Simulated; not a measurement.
# BrFe2O4, r2SCAN: a self-consistent calculation at fixed positions

Program: an electronic-structure code (development build), plane waves with its own PAW datasets. The cell is a known structure type with other elements put in, then strained and with its atoms displaced. It was generated, and needn't be a real material.

## Input

Lengths are in Å, energies in eV and positions fractional. Keys for the starting density, mixing and convergence are left out.

```yaml
crystal:
  lattice:
    - [3.435517, -0.044186, 0.08636]
    - [-1.756024, 3.067686, -0.085086]
    - [0.237022, -2.148905, 9.029425]
  atoms:
    - { symbol: Br, position: [0.99282, 0.992707, 0.008443] }
    - { symbol: Fe, position: [0.234834, 0.428563, 0.657504] }
    - { symbol: Fe, position: [0.746537, 0.592568, 0.368103] }
    - { symbol: O, position: [0.147422, 0.192717, 0.3915] }
    - { symbol: O, position: [0.830406, 0.71841, 0.609321] }
    - { symbol: O, position: [0.282065, 0.517005, 0.876402] }
    - { symbol: O, position: [0.690049, 0.358145, 0.121761] }
kpoints:
  mp_grid: { grid: [6, 6, 2], shift: [0.5, 0.0, 0.5] }
magnetization:
  spin_polarized: true
scf:
  occupations: { method: fermi_dirac }
hamiltonian:
  pseudopotentials: { kind: paw }
  xc: r2scan
basis:
  ecutwfc: 500
```

## Result

- Free energy: -14031.2781 eV per cell, -2004.4683 eV per atom (its zero depends on the PAW datasets)
- Energy extrapolated to zero smearing: -14031.2082 eV per cell
- Valence electrons: 63
- k-points at the start of the run: 36
- Spin: collinear
- Total spin moment of the cell: about 8.6 μB

Electrons near each atom are the smooth valence density's integral over a sphere (radii in Å: Br 1.40, Fe 1.40, O 0.95). The spheres may overlap, only waves up to 11 Å⁻¹ are summed, and the values aren't ionic charges. The spin moments are the program's own, from other spheres that don't overlap.

| Atom | Electrons | Spin moment, μB |
|---|---|---|
| Br 1 | 5.87 | -0.15 |
| Fe 2 | 15.47 | 3.53 |
| Fe 3 | 15.75 | 3.41 |
| O 4 | 5.76 | 0.32 |
| O 5 | 5.72 | 0.35 |
| O 6 | 5.50 | 0.09 |
| O 7 | 5.46 | -0.01 |

Long-wave Fourier components of the smooth valence density, as its integral over the cell times exp(-iG·r), in electrons:

| h k l | d, Å | Re | Im |
|---|---|---|---|
| 0 0 1 | 8.991 | -13.0 | 1.24 |
| 0 0 2 | 4.495 | 0.44 | 0.63 |
| 0 1 -1 | 3.034 | 8.57 | 0.85 |
| 0 0 3 | 2.997 | 20.6 | -5.43 |
| 1 -1 0 | 2.984 | 19.0 | 0.14 |
| 1 -1 1 | 2.984 | -29.7 | 1.75 |
| 0 1 0 | 2.953 | -23.1 | -1.28 |
| 1 0 0 | 2.950 | 5.85 | 0.29 |
| 1 0 -1 | 2.873 | -21.6 | -2.77 |
| 0 1 -2 | 2.802 | 12.7 | 0.95 |
| 1 0 1 | 2.739 | 14.3 | -0.61 |
| 1 -1 -1 | 2.702 | 6.88 | 2.24 |
| 1 -1 2 | 2.700 | 7.86 | 2.02 |
| 0 1 1 | 2.622 | 8.39 | -7.35 |

This state isn't known to be the ground state.
